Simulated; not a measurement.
# K4HgP2, HSE06: a self-consistent calculation at fixed positions

Program: an electronic-structure code (development build), plane waves with its own PAW datasets. The cell matches entry 7222949 of the Crystallography Open Database, at 1.041 times its volume per atom.

## Input

Lengths are in Å, energies in eV and positions fractional. Keys for the starting density, mixing and convergence are left out.

```yaml
crystal:
  lattice:
    - [2.873555, 4.977144, 0.0]
    - [-2.873555, 4.977144, 0.0]
    - [0.0, -3.318093, 9.113017]
  atoms:
    - { symbol: K, position: [0.3891, 0.3891, 0.1673] }
    - { symbol: K, position: [0.6109, 0.6109, 0.8327] }
    - { symbol: Hg, position: [0.0, 0.0, 0.0] }
    - { symbol: P, position: [0.0883, 0.0883, 0.2649] }
    - { symbol: P, position: [0.9117, 0.9117, 0.7351] }
    - { symbol: K, position: [0.208, 0.208, 0.624] }
    - { symbol: K, position: [0.792, 0.792, 0.376] }
kpoints:
  mp_grid: { grid: [3, 3, 1], shift: [0, 0, 0] }
magnetization:
  spin_polarized: false
scf:
  occupations: { method: fermi_dirac }
hamiltonian:
  pseudopotentials: { kind: paw }
  xc: hse06
basis:
  ecutwfc: 420
```

## Result

The hybrid ran on the mesh above. Its free energy and density were then corrected to a 4×4×2 mesh, by adding the change that a PBE run showed between the two meshes.

- Free energy: -21486.5112 eV per cell, -3069.5016 eV per atom (its zero depends on the PAW datasets)
- Valence electrons: 66
- k-points at the start of the run: 4
- Spin: not polarised

Electrons near each atom are the smooth valence density's integral over a sphere (radii in Å: K 1.40, Hg 1.40, P 1.39). The spheres may overlap, only waves up to 11 Å⁻¹ are summed, and the values aren't ionic charges.

| Atom | Electrons |
|---|---|
| K 1 | 7.83 |
| K 2 | 7.83 |
| Hg 3 | 18.73 |
| P 4 | 4.37 |
| P 5 | 4.37 |
| K 6 | 7.83 |
| K 7 | 7.83 |

Long-wave Fourier components of the smooth valence density, as its integral over the cell times exp(-iG·r), in electrons:

| h k l | d, Å | Re | Im |
|---|---|---|---|
| 0 0 1 | 9.113 | 14.4 | 0.00 |
| 1 1 -1 | 4.897 | 15.9 | 0.00 |
| 0 1 0 | 4.897 | 15.9 | 0.00 |
| 1 0 0 | 4.897 | 15.9 | 0.00 |
| 0 1 -1 | 4.677 | 10.1 | 0.00 |
| 1 1 0 | 4.677 | 10.1 | 0.00 |
| 1 0 -1 | 4.677 | 10.1 | 0.00 |
| 0 0 2 | 4.556 | 2.28 | 0.00 |
| 0 1 1 | 4.023 | 5.92 | 0.00 |
| 1 0 1 | 4.023 | 5.92 | 0.00 |
| 1 1 -2 | 4.023 | 5.91 | 0.00 |
| 0 1 -2 | 3.681 | 32.1 | 0.00 |
| 1 0 -2 | 3.681 | 32.1 | 0.00 |
| 1 1 1 | 3.681 | 32.1 | 0.00 |

This state isn't known to be the ground state.
